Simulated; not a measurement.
# O8P2H4Rb2, PBE: a self-consistent calculation at fixed positions

Program: an electronic-structure code (development build), plane waves with its own PAW datasets. The cell is strained, with displaced atoms. It was generated, and needn't be a real material.

## Input

Lengths are in Å, energies in eV and positions fractional. Keys for the starting density, mixing and convergence are left out.

```yaml
crystal:
  lattice:
    - [0.079369, 5.095139, 3.588249]
    - [-0.185082, -5.075622, 3.559488]
    - [5.369662, 0.124053, -3.652694]
  atoms:
    - { symbol: O, position: [0.274815, 0.04615, 0.059858] }
    - { symbol: O, position: [0.995753, 0.219716, 0.947533] }
    - { symbol: O, position: [0.97121, 0.238495, 0.439743] }
    - { symbol: O, position: [0.796959, 0.523017, 0.558198] }
    - { symbol: P, position: [0.998782, 0.99786, 0.998124] }
    - { symbol: P, position: [0.750443, 0.253866, 0.50028] }
    - { symbol: H, position: [0.278296, 0.913155, 0.913615] }
    - { symbol: H, position: [0.003579, 0.360224, 0.082289] }
    - { symbol: H, position: [0.112745, 0.255203, 0.589175] }
    - { symbol: H, position: [0.665573, 0.526957, 0.413484] }
    - { symbol: Rb, position: [0.517936, 0.510796, 3.1e-05] }
    - { symbol: Rb, position: [0.269135, 0.763608, 0.500765] }
    - { symbol: O, position: [0.976292, 0.030262, 0.228867] }
    - { symbol: O, position: [0.797563, 0.743091, 0.769809] }
    - { symbol: O, position: [0.498202, 0.055689, 0.273418] }
    - { symbol: O, position: [0.78379, 0.224802, 0.727404] }
kpoints:
  mp_grid: { grid: [4, 4, 4], shift: [0.5, 0.5, 0.5] }
magnetization:
  spin_polarized: false
scf:
  occupations: { method: fermi_dirac }
  lower_state_search: "off"
hamiltonian:
  pseudopotentials: { kind: paw }
  xc: pbe
basis:
  ecutwfc: 420
```

## Result

- Free energy: -12631.7734 eV per cell, -789.4858 eV per atom (its zero depends on the PAW datasets)
- Energy extrapolated to zero smearing: -12631.7356 eV per cell
- Valence electrons: 80
- k-points at the start of the run: 32
- Spin: not polarised

Electrons near each atom are the smooth valence density's integral over a sphere (radii in Å: O 0.95, P 1.39, H 0.66, Rb 1.40). The spheres may overlap, only waves up to 11 Å⁻¹ are summed, and the values aren't ionic charges.

| Atom | Electrons |
|---|---|
| O 1 | 6.12 |
| O 2 | 6.17 |
| O 3 | 6.12 |
| O 4 | 6.20 |
| P 5 | 10.72 |
| P 6 | 10.76 |
| H 7 | 0.94 |
| H 8 | 1.08 |
| H 9 | 0.89 |
| H 10 | 0.85 |
| Rb 11 | 7.48 |
| Rb 12 | 7.48 |
| O 13 | 6.07 |
| O 14 | 6.11 |
| O 15 | 6.06 |
| O 16 | 5.98 |

Long-wave Fourier components of the smooth valence density, as its integral over the cell times exp(-iG·r), in electrons:

| h k l | d, Å | Re | Im |
|---|---|---|---|
| 0 0 1 | 5.310 | -0.02 | -0.15 |
| 0 1 -1 | 5.228 | 11.5 | 9.74 |
| 1 0 0 | 5.144 | 11.0 | 9.49 |
| 1 0 -1 | 5.122 | 9.98 | -11.1 |
| 1 -1 0 | 5.080 | 0.22 | -0.07 |
| 0 1 0 | 4.996 | 9.24 | -11.5 |
| 1 -1 1 | 3.768 | 19.4 | -0.35 |
| 1 -1 -1 | 3.580 | 18.8 | -0.21 |
| 1 1 -1 | 3.573 | -0.31 | 0.13 |
| 0 1 -2 | 3.100 | -12.9 | -3.29 |
| 1 0 1 | 3.037 | -12.6 | -3.32 |
| 1 0 -2 | 3.024 | 3.10 | -12.6 |
| 1 1 -2 | 3.006 | 9.90 | -17.0 |
| 1 -2 1 | 2.981 | 4.35 | -14.1 |

This state isn't known to be the ground state.
